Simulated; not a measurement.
# Nb5Ir4P4, a composed functional: a self-consistent calculation at fixed positions

Program: an electronic-structure code (development build), plane waves with its own PAW datasets. The cell is a known structure type with other elements put in, then strained and with its atoms displaced. It was generated, and needn't be a real material.

## Input

Lengths are in Å, energies in eV and positions fractional. Keys for the starting density, mixing and convergence are left out.

```yaml
crystal:
  lattice:
    - [-0.004182, -0.023675, 3.610724]
    - [5.117811, -5.157584, 1.832979]
    - [5.125596, 5.161187, -1.844829]
  atoms:
    - { symbol: Nb, position: [0.025197, 0.9986, 0.011234] }
    - { symbol: Nb, position: [0.400642, 0.920062, 0.703117] }
    - { symbol: Nb, position: [0.284539, 0.31622, 0.949278] }
    - { symbol: Nb, position: [0.724647, 0.037311, 0.319753] }
    - { symbol: Nb, position: [0.651853, 0.689223, 0.078214] }
    - { symbol: Ir, position: [0.107271, 0.293868, 0.489394] }
    - { symbol: Ir, position: [0.401735, 0.515443, 0.301394] }
    - { symbol: Ir, position: [0.895835, 0.706917, 0.477796] }
    - { symbol: Ir, position: [0.627128, 0.513781, 0.705815] }
    - { symbol: P, position: [0.227932, 0.79699, 0.320281] }
    - { symbol: P, position: [0.078382, 0.733607, 0.787005] }
    - { symbol: P, position: [0.785087, 0.187263, 0.702196] }
    - { symbol: P, position: [0.918457, 0.324882, 0.134356] }
kpoints:
  mp_grid: { grid: [5, 3, 3], shift: [0.0, 0.0, 0.5] }
magnetization:
  spin_polarized: false
scf:
  occupations: { method: fermi_dirac }
  lower_state_search: "off"
hamiltonian:
  pseudopotentials: { kind: paw }
  xc: { exchange: { pbe: 0.38, slater: 0.62 }, correlation: pbe }
total_charge: 2
basis:
  ecutwfc: 420
```

## Result

- Free energy: -72081.2791 eV per cell, -5544.7138 eV per atom (its zero depends on the PAW datasets)
- Energy extrapolated to zero smearing: -72081.1302 eV per cell
- Valence electrons: 151
- k-points at the start of the run: 23
- Spin: not polarised

Electrons near each atom are the smooth valence density's integral over a sphere (radii in Å: Nb 1.40, Ir 1.40, P 1.39). The spheres may overlap, only waves up to 11 Å⁻¹ are summed, and the values aren't ionic charges.

| Atom | Electrons |
|---|---|
| Nb 1 | 11.53 |
| Nb 2 | 11.58 |
| Nb 3 | 11.67 |
| Nb 4 | 11.44 |
| Nb 5 | 11.39 |
| Ir 6 | 15.93 |
| Ir 7 | 16.47 |
| Ir 8 | 16.64 |
| Ir 9 | 16.06 |
| P 10 | 6.46 |
| P 11 | 5.56 |
| P 12 | 4.99 |
| P 13 | 5.37 |

Long-wave Fourier components of the smooth valence density, as its integral over the cell times exp(-iG·r), in electrons:

| h k l | d, Å | Re | Im |
|---|---|---|---|
| 0 0 1 | 7.264 | -14.7 | -3.85 |
| 0 1 0 | 7.259 | -14.7 | 6.52 |
| 0 1 -1 | 5.147 | 7.87 | -4.39 |
| 0 1 1 | 5.122 | 12.0 | -2.18 |
| 0 0 2 | 3.632 | 4.78 | 3.50 |
| 0 2 0 | 3.629 | 3.88 | 0.82 |
| 1 1 -1 | 3.421 | -8.59 | -0.41 |
| 1 0 -1 | 3.408 | -7.44 | 0.01 |
| 1 1 0 | 3.403 | -1.32 | -5.38 |
| 1 0 0 | 3.393 | -0.47 | 1.87 |
| 0 1 -2 | 3.254 | -1.35 | -7.15 |
| 0 2 -1 | 3.253 | 15.6 | 2.95 |
| 0 1 2 | 3.241 | 10.6 | -6.51 |
| 0 2 1 | 3.240 | -3.74 | 1.91 |

This state isn't known to be the ground state.
